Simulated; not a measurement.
# Ti8O23PCa8, PBE: a self-consistent calculation at fixed positions

Program: an electronic-structure code (development build), plane waves with its own PAW datasets. The cell is a crystal's, with a point defect. It was generated, and needn't be a real material.

## Input

Lengths are in Å, energies in eV and positions fractional. Keys for the starting density, mixing and convergence are left out.

```yaml
crystal:
  lattice:
    - [7.80421296, 0.0, 0.0]
    - [0.0, 7.80421296, 0.0]
    - [0.0, 0.0, 7.80421296]
  atoms:
    - { symbol: Ti, position: [0.0, 0.0, 0.0] }
    - { symbol: Ti, position: [0.0, 0.0, 0.5] }
    - { symbol: Ti, position: [0.0, 0.5, 0.0] }
    - { symbol: Ti, position: [0.0, 0.5, 0.5] }
    - { symbol: Ti, position: [0.5, 0.0, 0.0] }
    - { symbol: Ti, position: [0.5, 0.0, 0.5] }
    - { symbol: Ti, position: [0.5, 0.5, 0.0] }
    - { symbol: Ti, position: [0.5, 0.5, 0.5] }
    - { symbol: O, position: [0.25, 0.0, 0.0] }
    - { symbol: O, position: [0.25, 0.0, 0.5] }
    - { symbol: O, position: [0.25, 0.5, 0.0] }
    - { symbol: O, position: [0.25, 0.5, 0.5] }
    - { symbol: O, position: [0.75, 0.0, 0.0] }
    - { symbol: O, position: [0.75, 0.0, 0.5] }
    - { symbol: O, position: [0.75, 0.5, 0.0] }
    - { symbol: O, position: [0.75, 0.5, 0.5] }
    - { symbol: O, position: [0.0, 0.25, 0.0] }
    - { symbol: O, position: [0.0, 0.25, 0.5] }
    - { symbol: O, position: [0.0, 0.75, 0.0] }
    - { symbol: O, position: [0.0, 0.75, 0.5] }
    - { symbol: O, position: [0.5, 0.25, 0.0] }
    - { symbol: O, position: [0.5, 0.25, 0.5] }
    - { symbol: O, position: [0.5, 0.75, 0.0] }
    - { symbol: O, position: [0.5, 0.75, 0.5] }
    - { symbol: O, position: [0.0, 0.0, 0.25] }
    - { symbol: O, position: [0.0, 0.0, 0.75] }
    - { symbol: O, position: [0.0, 0.5, 0.25] }
    - { symbol: O, position: [0.0, 0.5, 0.75] }
    - { symbol: O, position: [0.5, 0.0, 0.25] }
    - { symbol: O, position: [0.5, 0.0, 0.75] }
    - { symbol: O, position: [0.5, 0.5, 0.25] }
    - { symbol: P, position: [0.5, 0.5, 0.75], spin: 1.0 }
    - { symbol: Ca, position: [0.25, 0.25, 0.25] }
    - { symbol: Ca, position: [0.25, 0.25, 0.75] }
    - { symbol: Ca, position: [0.25, 0.75, 0.25] }
    - { symbol: Ca, position: [0.25, 0.75, 0.75] }
    - { symbol: Ca, position: [0.75, 0.25, 0.25] }
    - { symbol: Ca, position: [0.75, 0.25, 0.75] }
    - { symbol: Ca, position: [0.75, 0.75, 0.25] }
    - { symbol: Ca, position: [0.75, 0.75, 0.75] }
kpoints:
  mp_grid: { grid: [3, 3, 3], shift: [0.0, 0.0, 0.0] }
magnetization:
  spin_polarized: true
scf:
  occupations: { method: fermi_dirac, width: 0.092 }
hamiltonian:
  pseudopotentials: { kind: paw }
  xc: pbe
basis:
  ecutwfc: 420
```

## Result

- Free energy: -48394.6234 eV per cell, -1209.8656 eV per atom (its zero depends on the PAW datasets)
- Energy extrapolated to zero smearing: -48394.5584 eV per cell
- Valence electrons: 319
- k-points at the start of the run: 6
- Spin: collinear, with every site's spin moment under 0.01 μB

Electrons near each atom are the smooth valence density's integral over a sphere (radii in Å: Ti 1.40, O 0.95, P 1.39, Ca 1.40). The spheres may overlap, only waves up to 11 Å⁻¹ are summed, and the values aren't ionic charges.

| Atom | Electrons |
|---|---|
| Ti 1 | 12.06 |
| Ti 2 | 12.06 |
| Ti 3 | 12.07 |
| Ti 4 | 12.07 |
| Ti 5 | 12.07 |
| Ti 6 | 12.07 |
| Ti 7 | 12.46 |
| Ti 8 | 12.46 |
| O 9 | 5.72 |
| O 10 | 5.72 |
| O 11 | 5.72 |
| O 12 | 5.72 |
| O 13 | 5.72 |
| O 14 | 5.72 |
| O 15 | 5.72 |
| O 16 | 5.72 |
| O 17 | 5.72 |
| O 18 | 5.72 |
| O 19 | 5.72 |
| O 20 | 5.72 |
| O 21 | 5.72 |
| O 22 | 5.72 |
| O 23 | 5.72 |
| O 24 | 5.72 |
| O 25 | 5.72 |
| O 26 | 5.72 |
| O 27 | 5.72 |
| O 28 | 5.72 |
| O 29 | 5.72 |
| O 30 | 5.72 |
| O 31 | 5.70 |
| P 32 | 5.81 |
| Ca 33 | 8.33 |
| Ca 34 | 8.39 |
| Ca 35 | 8.33 |
| Ca 36 | 8.39 |
| Ca 37 | 8.33 |
| Ca 38 | 8.39 |
| Ca 39 | 8.33 |
| Ca 40 | 8.39 |

Long-wave Fourier components of the smooth valence density, as its integral over the cell times exp(-iG·r), in electrons:

| h k l | d, Å | Re | Im |
|---|---|---|---|
| 0 0 1 | 7.804 | 0.00 | -1.36 |
| 0 1 0 | 7.804 | 1.39 | 0.00 |
| 1 0 0 | 7.804 | 1.39 | 0.00 |
| 0 1 1 | 5.518 | 0.00 | 1.73 |
| 0 1 -1 | 5.518 | 0.00 | -1.73 |
| 1 0 1 | 5.518 | 0.00 | 1.73 |
| 1 0 -1 | 5.518 | 0.00 | -1.73 |
| 1 1 0 | 5.518 | -1.66 | 0.00 |
| 1 -1 0 | 5.518 | -1.66 | 0.00 |
| 1 1 1 | 4.506 | 0.00 | -2.00 |
| 1 1 -1 | 4.506 | 0.00 | 2.00 |
| 1 -1 1 | 4.506 | 0.00 | -2.00 |
| 1 -1 -1 | 4.506 | 0.00 | 2.00 |
| 0 0 2 | 3.902 | 57.7 | 0.00 |

This state isn't known to be the ground state.
